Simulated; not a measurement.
# Si2LuRh2, r2SCAN: a self-consistent calculation at fixed positions

Program: an electronic-structure code (development build), plane waves with its own PAW datasets. The cell matches entry 1521572 of the Crystallography Open Database, at 1.002 times its volume per atom.

## Input

Lengths are in Å, energies in eV and positions fractional. Keys for the starting density, mixing and convergence are left out.

```yaml
crystal:
  lattice:
    - [0.0, 4.007026, 0.0]
    - [4.007026, 0.0, 0.0]
    - [2.003513, 2.003513, -4.917486]
  atoms:
    - { symbol: Si, position: [0.362, 0.362, 0.276] }
    - { symbol: Si, position: [0.638, 0.638, 0.724] }
    - { symbol: Lu, position: [0.0, 0.0, 0.0] }
    - { symbol: Rh, position: [0.75, 0.25, 0.5] }
    - { symbol: Rh, position: [0.25, 0.75, 0.5] }
kpoints:
  mp_grid: { grid: [5, 5, 4], shift: [0.0, 0.0, 0.5] }
magnetization:
  spin_polarized: false
scf:
  occupations: { method: fermi_dirac, width: 0.0126 }
  lower_state_search: "off"
hamiltonian:
  pseudopotentials: { kind: paw }
  xc: r2scan
basis:
  ecutwfc: 500
```

## Result

- Free energy: -28857.5568 eV per cell, -5771.5114 eV per atom (its zero depends on the PAW datasets)
- Energy extrapolated to zero smearing: -28857.5558 eV per cell
- Valence electrons: 67
- k-points at the start of the run: 30
- Spin: not polarised

Electrons near each atom are the smooth valence density's integral over a sphere (radii in Å: Si 1.40, Lu 1.40, Rh 1.40). The spheres may overlap, only waves up to 11 Å⁻¹ are summed, and the values aren't ionic charges.

| Atom | Electrons |
|---|---|
| Si 1 | 4.18 |
| Si 2 | 4.18 |
| Lu 3 | 22.78 |
| Rh 4 | 16.88 |
| Rh 5 | 16.88 |

Long-wave Fourier components of the smooth valence density, as its integral over the cell times exp(-iG·r), in electrons:

| h k l | d, Å | Re | Im |
|---|---|---|---|
| 0 0 1 | 4.918 | -7.94 | 0.00 |
| 0 1 0 | 3.711 | 16.8 | 0.00 |
| 0 1 1 | 3.711 | 16.8 | 0.00 |
| 1 0 0 | 3.711 | 16.8 | 0.00 |
| 1 0 1 | 3.711 | 16.8 | 0.00 |
| 1 1 1 | 2.833 | -2.15 | 0.00 |
| 1 -1 0 | 2.833 | -2.15 | 0.00 |
| 0 1 2 | 2.537 | 16.4 | 0.00 |
| 0 1 -1 | 2.537 | 16.4 | 0.00 |
| 1 0 2 | 2.537 | 16.4 | 0.00 |
| 1 0 -1 | 2.537 | 16.4 | 0.00 |
| 0 0 2 | 2.459 | 31.5 | 0.00 |
| 1 1 0 | 2.455 | 32.4 | 0.00 |
| 1 1 2 | 2.455 | 32.4 | 0.00 |

This state isn't known to be the ground state.
